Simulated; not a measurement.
# Pt2F8, HSE06: a self-consistent calculation at fixed positions

Program: an electronic-structure code (development build), plane waves with its own PAW datasets. The cell matches entry 4030430 of the Crystallography Open Database, at 1.048 times its volume per atom.

## Input

Lengths are in Å, energies in eV and positions fractional. Keys for the starting density, mixing and convergence are left out.

```yaml
crystal:
  lattice:
    - [0.0, 4.715214, 2.901045]
    - [0.0, -4.715214, 2.901045]
    - [4.870627, 0.0, -2.901045]
  atoms:
    - { symbol: Pt, position: [0.0, 0.0, 0.0] }
    - { symbol: Pt, position: [0.75, 0.25, 0.5] }
    - { symbol: F, position: [0.2787, 0.0055, 0.3182] }
    - { symbol: F, position: [0.6873, 0.9605, 0.6818] }
    - { symbol: F, position: [0.7105, 0.9373, 0.1818] }
    - { symbol: F, position: [0.7555, 0.5287, 0.8182] }
    - { symbol: F, position: [0.7701, 0.4919, 0.326] }
    - { symbol: F, position: [0.1659, 0.4441, 0.674] }
    - { symbol: F, position: [0.1941, 0.4159, 0.174] }
    - { symbol: F, position: [0.2419, 0.0201, 0.826] }
kpoints:
  mp_grid: { grid: [3, 3, 2], shift: [0, 0, 0] }
magnetization:
  spin_polarized: false
scf:
  occupations: { method: cold, width: 0.0365 }
hamiltonian:
  pseudopotentials: { kind: paw }
  xc: hse06
basis:
  ecutwfc: 420
```

## Result

The hybrid ran on the mesh above. Its free energy and density were then corrected to a 4×4×4 mesh, by adding the change that a PBE run showed between the two meshes.

- Free energy: -31505.4025 eV per cell, -3150.5402 eV per atom (its zero depends on the PAW datasets)
- Valence electrons: 92
- k-points at the start of the run: 8
- Spin: not polarised

Electrons near each atom are the smooth valence density's integral over a sphere (radii in Å: Pt 1.40, F 0.96). The spheres may overlap, only waves up to 11 Å⁻¹ are summed, and the values aren't ionic charges.

| Atom | Electrons |
|---|---|
| Pt 1 | 17.36 |
| Pt 2 | 17.36 |
| F 3 | 6.71 |
| F 4 | 6.71 |
| F 5 | 6.71 |
| F 6 | 6.71 |
| F 7 | 6.74 |
| F 8 | 6.74 |
| F 9 | 6.74 |
| F 10 | 6.74 |

Long-wave Fourier components of the smooth valence density, as its integral over the cell times exp(-iG·r), in electrons:

| h k l | d, Å | Re | Im |
|---|---|---|---|
| 0 1 0 | 4.407 | 14.0 | -15.2 |
| 0 1 -1 | 4.407 | 15.2 | 14.0 |
| 1 0 0 | 4.407 | 15.2 | 14.0 |
| 1 0 -1 | 4.407 | 14.0 | -15.2 |
| 1 -1 1 | 3.388 | 26.4 | 0.00 |
| 1 -1 -1 | 3.388 | 26.4 | 0.00 |
| 0 1 1 | 2.714 | 9.42 | 9.50 |
| 0 1 -2 | 2.714 | 9.50 | -9.42 |
| 1 0 1 | 2.714 | 9.50 | -9.42 |
| 1 0 -2 | 2.714 | 9.42 | 9.50 |
| 1 -2 0 | 2.659 | 8.84 | -9.00 |
| 1 -2 1 | 2.659 | 9.00 | 8.84 |
| 2 -1 0 | 2.659 | 9.00 | -8.84 |
| 2 -1 -1 | 2.659 | 8.84 | 9.00 |

This state isn't known to be the ground state.
